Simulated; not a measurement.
# Si2Ca, a composed functional: a self-consistent calculation at fixed positions

Program: an electronic-structure code (development build), plane waves with its own PAW datasets. The cell is a crystal's, with a point defect. It was generated, and needn't be a real material.

## Input

Lengths are in Å, energies in eV and positions fractional. Keys for the starting density, mixing and convergence are left out.

```yaml
crystal:
  lattice:
    - [-3.900346, -0.039918, 0.001752]
    - [-0.046861, -4.629857, -0.030605]
    - [0.021011, 2.350918, 5.25619]
  atoms:
    - { symbol: Si, position: [0.768587, 0.068776, 0.134339] }
    - { symbol: Si, position: [0.224988, 0.9376, 0.882753] }
    - { symbol: Ca, position: [0.279447, 0.644261, 0.272132] }
kpoints:
  mp_grid: { grid: [5, 4, 4], shift: [0.5, 0.5, 0.0] }
magnetization:
  spin_polarized: false
scf:
  occupations: { method: fermi_dirac }
  lower_state_search: "off"
hamiltonian:
  pseudopotentials: { kind: paw }
  xc: { exchange: { slater: 0.65, rpw86: 0.35 }, correlation: lda }
basis:
  ecutwfc: 420
```

## Result

- Free energy: -3056.5620 eV per cell, -1018.8540 eV per atom (its zero depends on the PAW datasets)
- Energy extrapolated to zero smearing: -3056.5357 eV per cell
- Valence electrons: 18
- k-points at the start of the run: 40
- Spin: not polarised

Electrons near each atom are the smooth valence density's integral over a sphere (radii in Å: Si 1.40, Ca 1.40). The spheres may overlap, only waves up to 11 Å⁻¹ are summed, and the values aren't ionic charges.

| Atom | Electrons |
|---|---|
| Si 1 | 3.36 |
| Si 2 | 3.27 |
| Ca 3 | 8.41 |

Long-wave Fourier components of the smooth valence density, as its integral over the cell times exp(-iG·r), in electrons:

| h k l | d, Å | Re | Im |
|---|---|---|---|
| 0 0 1 | 5.240 | 2.68 | -7.92 |
| 0 1 -1 | 4.255 | -0.86 | -4.89 |
| 0 1 0 | 4.213 | -0.41 | 5.40 |
| 1 0 0 | 3.900 | -0.68 | -6.51 |
| 1 0 1 | 3.130 | -3.52 | 1.78 |
| 1 0 -1 | 3.127 | 4.36 | -0.36 |
| 1 1 -1 | 2.902 | -3.69 | 4.39 |
| 1 1 0 | 2.889 | 5.92 | 2.48 |
| 1 -1 1 | 2.849 | 5.47 | 2.90 |
| 1 -1 0 | 2.835 | -4.08 | 3.95 |
| 0 1 -2 | 2.807 | 4.96 | -3.02 |
| 0 1 1 | 2.771 | 5.16 | 2.55 |
| 0 0 2 | 2.620 | -4.82 | 1.13 |
| 0 2 -1 | 2.314 | 4.99 | -0.43 |

This state isn't known to be the ground state.
